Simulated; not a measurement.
# Ag2LaIn, r2SCAN: a self-consistent calculation at fixed positions

Program: an electronic-structure code (development build), plane waves with its own PAW datasets. The cell is a known structure type with other elements put in, at an estimated volume. It was generated, and needn't be a real material.

## Input

Lengths are in Å, energies in eV and positions fractional. Keys for the starting density, mixing and convergence are left out.

```yaml
crystal:
  lattice:
    - [0.0, 3.552894, 3.552894]
    - [3.552894, 0.0, 3.552894]
    - [3.552894, 3.552894, 0.0]
  atoms:
    - { symbol: Ag, position: [0.25, 0.25, 0.25] }
    - { symbol: Ag, position: [0.75, 0.75, 0.75] }
    - { symbol: La, position: [0.5, 0.5, 0.5] }
    - { symbol: In, position: [0.0, 0.0, 0.0] }
kpoints:
  mp_grid: { grid: [5, 5, 5], shift: [0.0, 0.0, 0.0] }
magnetization:
  spin_polarized: false
scf:
  occupations: { method: fermi_dirac }
  lower_state_search: "off"
hamiltonian:
  pseudopotentials: { kind: paw }
  xc: r2scan
basis:
  ecutwfc: 500
```

## Result

- Free energy: -27085.9711 eV per cell, -6771.4928 eV per atom (its zero depends on the PAW datasets)
- Energy extrapolated to zero smearing: -27085.9457 eV per cell
- Valence electrons: 62
- k-points at the start of the run: 10
- Spin: not polarised

Electrons near each atom are the smooth valence density's integral over a sphere (radii in Å: Ag 1.40, La 1.40, In 1.40). The spheres may overlap, only waves up to 11 Å⁻¹ are summed, and the values aren't ionic charges.

| Atom | Electrons |
|---|---|
| Ag 1 | 18.15 |
| Ag 2 | 18.15 |
| La 3 | 8.25 |
| In 4 | 11.47 |

Long-wave Fourier components of the smooth valence density, as its integral over the cell times exp(-iG·r), in electrons:

| h k l | d, Å | Re | Im |
|---|---|---|---|
| 0 0 1 | 4.103 | 3.41 | 0.00 |
| 0 1 0 | 4.103 | 3.41 | 0.00 |
| 1 0 0 | 4.103 | 3.41 | 0.00 |
| 1 1 1 | 4.103 | 3.41 | 0.00 |
| 0 1 1 | 3.553 | -14.4 | 0.00 |
| 1 0 1 | 3.553 | -14.4 | 0.00 |
| 1 1 0 | 3.553 | -14.4 | 0.00 |
| 0 1 -1 | 2.512 | 30.8 | 0.00 |
| 1 0 -1 | 2.512 | 30.8 | 0.00 |
| 1 1 2 | 2.512 | 30.8 | 0.00 |
| 1 2 1 | 2.512 | 30.8 | 0.00 |
| 1 -1 0 | 2.512 | 30.8 | 0.00 |
| 2 1 1 | 2.512 | 30.8 | 0.00 |
| 0 1 2 | 2.143 | 3.39 | 0.00 |

This state isn't known to be the ground state.
